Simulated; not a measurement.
# Ca6Cu2Ga7, a composed functional +U: a self-consistent calculation at fixed positions

Program: an electronic-structure code (development build), plane waves with its own PAW datasets. The cell is a known structure type with other elements put in, then strained and with its atoms displaced. It was generated, and needn't be a real material.

## Input

Lengths are in Å, energies in eV and positions fractional. Keys for the starting density, mixing and convergence are left out.

```yaml
crystal:
  lattice:
    - [0.021162, 4.29424, 0.008453]
    - [6.790939, -2.114067, 0.04315]
    - [0.737334, -0.018884, -11.785559]
  atoms:
    - { symbol: Ca, position: [0.676239, 0.273415, 0.99817] }
    - { symbol: Ca, position: [0.334502, 0.707073, 0.003344] }
    - { symbol: Ca, position: [0.542822, 0.930637, 0.684459] }
    - { symbol: Ca, position: [0.576042, 0.095629, 0.299816] }
    - { symbol: Ca, position: [0.206324, 0.384944, 0.708264] }
    - { symbol: Ca, position: [0.773474, 0.617907, 0.29084] }
    - { symbol: Cu, position: [0.828008, 0.684349, 0.610823] }
    - { symbol: Cu, position: [0.144972, 0.348608, 0.4149] }
    - { symbol: Ga, position: [0.769835, 0.613576, 0.828048] }
    - { symbol: Ga, position: [0.17991, 0.339681, 0.181635] }
    - { symbol: Ga, position: [0.031066, 0.038994, 0.8815] }
    - { symbol: Ga, position: [0.976369, 0.975694, 0.117678] }
    - { symbol: Ga, position: [0.719367, 0.35225, 0.520923] }
    - { symbol: Ga, position: [0.309715, 0.684702, 0.490784] }
    - { symbol: Ga, position: [0.014629, 0.008713, 0.493992] }
kpoints:
  mp_grid: { grid: [5, 3, 2], shift: [0.5, 0.5, 0.0] }
magnetization:
  spin_polarized: false
scf:
  occupations: { method: fermi_dirac }
  lower_state_search: "off"
hamiltonian:
  pseudopotentials: { kind: paw }
  xc: { exchange: r2scan, correlation: pbesol }
  hubbard:
    projectors: all-electron-ortho-atomic
    sites: [{ species: Cu, l: d, u_eff: 1.54 }]
basis:
  ecutwfc: 500
```

## Result

- Free energy: -50794.4294 eV per cell, -3386.2953 eV per atom (its zero depends on the PAW datasets)
- Energy extrapolated to zero smearing: -50794.2757 eV per cell
- Valence electrons: 189
- k-points at the start of the run: 16
- Spin: not polarised

Electrons near each atom are the smooth valence density's integral over a sphere (radii in Å: Ca 1.40, Cu 1.40, Ga 1.40). The spheres may overlap, only waves up to 11 Å⁻¹ are summed, and the values aren't ionic charges.

| Atom | Electrons |
|---|---|
| Ca 1 | 8.45 |
| Ca 2 | 8.39 |
| Ca 3 | 8.50 |
| Ca 4 | 8.45 |
| Ca 5 | 8.46 |
| Ca 6 | 8.41 |
| Cu 7 | 18.74 |
| Cu 8 | 18.74 |
| Ga 9 | 12.01 |
| Ga 10 | 12.08 |
| Ga 11 | 11.93 |
| Ga 12 | 12.03 |
| Ga 13 | 12.13 |
| Ga 14 | 12.07 |
| Ga 15 | 11.98 |

Eigenvalues of the Hubbard occupation matrices (for one spin):

- Cu 7 3d: 0.96 0.97 0.98 0.98 0.99
- Cu 8 3d: 0.95 0.97 0.98 0.98 0.99

Long-wave Fourier components of the smooth valence density, as its integral over the cell times exp(-iG·r), in electrons:

| h k l | d, Å | Re | Im |
|---|---|---|---|
| 0 0 1 | 11.790 | -30.8 | 2.18 |
| 0 1 0 | 6.791 | -11.1 | -2.16 |
| 0 1 1 | 6.031 | -6.30 | -4.64 |
| 0 0 2 | 5.895 | 23.8 | -3.32 |
| 0 1 -1 | 5.748 | 44.1 | 0.02 |
| 0 1 2 | 4.579 | 17.2 | -3.72 |
| 0 1 -2 | 4.334 | -13.7 | 3.70 |
| 1 0 0 | 4.106 | 32.4 | 7.04 |
| 1 -1 0 | 4.083 | 27.7 | 7.86 |
| 0 0 3 | 3.930 | -19.6 | 2.31 |
| 1 0 1 | 3.894 | -23.0 | -3.25 |
| 1 -1 -1 | 3.882 | -11.9 | -7.82 |
| 1 0 -1 | 3.862 | 14.9 | 2.68 |
| 1 -1 1 | 3.834 | 21.3 | 0.46 |

This state isn't known to be the ground state.
